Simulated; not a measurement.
# TaGe2, a composed functional: a self-consistent calculation at fixed positions

Program: an electronic-structure code (development build), plane waves with its own PAW datasets. The cell is a known structure type with other elements put in, then strained and with its atoms displaced. It was generated, and needn't be a real material.

## Input

Lengths are in Å, energies in eV and positions fractional. Keys for the starting density, mixing and convergence are left out.

```yaml
crystal:
  lattice:
    - [3.824259, -2.7e-05, 0.005245]
    - [-1.912153, 3.241505, -0.018439]
    - [0.005564, -0.019373, 3.990313]
  atoms:
    - { symbol: Ta, position: [0.007355, 0.034855, 0.00911] }
    - { symbol: Ge, position: [0.334881, 0.686482, 0.483697] }
    - { symbol: Ge, position: [0.655369, 0.352017, 0.488882] }
kpoints:
  mp_grid: { grid: [6, 6, 5], shift: [0.5, 0.5, 0.0] }
magnetization:
  spin_polarized: false
scf:
  occupations: { method: fermi_dirac, width: 0.0173 }
  lower_state_search: "off"
hamiltonian:
  pseudopotentials: { kind: paw }
  xc: { exchange: r2scan, correlation: pbe }
basis:
  ecutwfc: 500
```

## Result

- Free energy: -18542.6226 eV per cell, -6180.8742 eV per atom (its zero depends on the PAW datasets)
- Energy extrapolated to zero smearing: -18542.6218 eV per cell
- Valence electrons: 41
- k-points at the start of the run: 90
- Spin: not polarised

Electrons near each atom are the smooth valence density's integral over a sphere (radii in Å: Ta 1.40, Ge 1.40). The spheres may overlap, only waves up to 11 Å⁻¹ are summed, and the values aren't ionic charges.

| Atom | Electrons |
|---|---|
| Ta 1 | 11.01 |
| Ge 2 | 13.84 |
| Ge 3 | 13.84 |

Long-wave Fourier components of the smooth valence density, as its integral over the cell times exp(-iG·r), in electrons:

| h k l | d, Å | Re | Im |
|---|---|---|---|
| 0 0 1 | 3.990 | -13.6 | -2.43 |
| 1 0 0 | 3.294 | -3.66 | -0.69 |
| 1 -1 0 | 3.294 | -2.29 | -0.19 |
| 0 1 0 | 3.241 | -3.04 | -0.36 |
| 1 -1 1 | 2.549 | 13.4 | 2.57 |
| 1 0 -1 | 2.543 | 14.8 | -0.46 |
| 1 0 1 | 2.537 | 14.2 | 0.49 |
| 1 -1 -1 | 2.531 | 12.9 | 1.73 |
| 0 1 -1 | 2.528 | 13.3 | -2.54 |
| 0 1 1 | 2.504 | 13.7 | -1.73 |
| 0 0 2 | 1.995 | 17.7 | 2.12 |
| 2 -1 0 | 1.912 | 16.9 | 2.93 |
| 1 1 0 | 1.881 | 16.7 | -2.04 |
| 1 -2 0 | 1.881 | 16.1 | 4.88 |

This state isn't known to be the ground state.
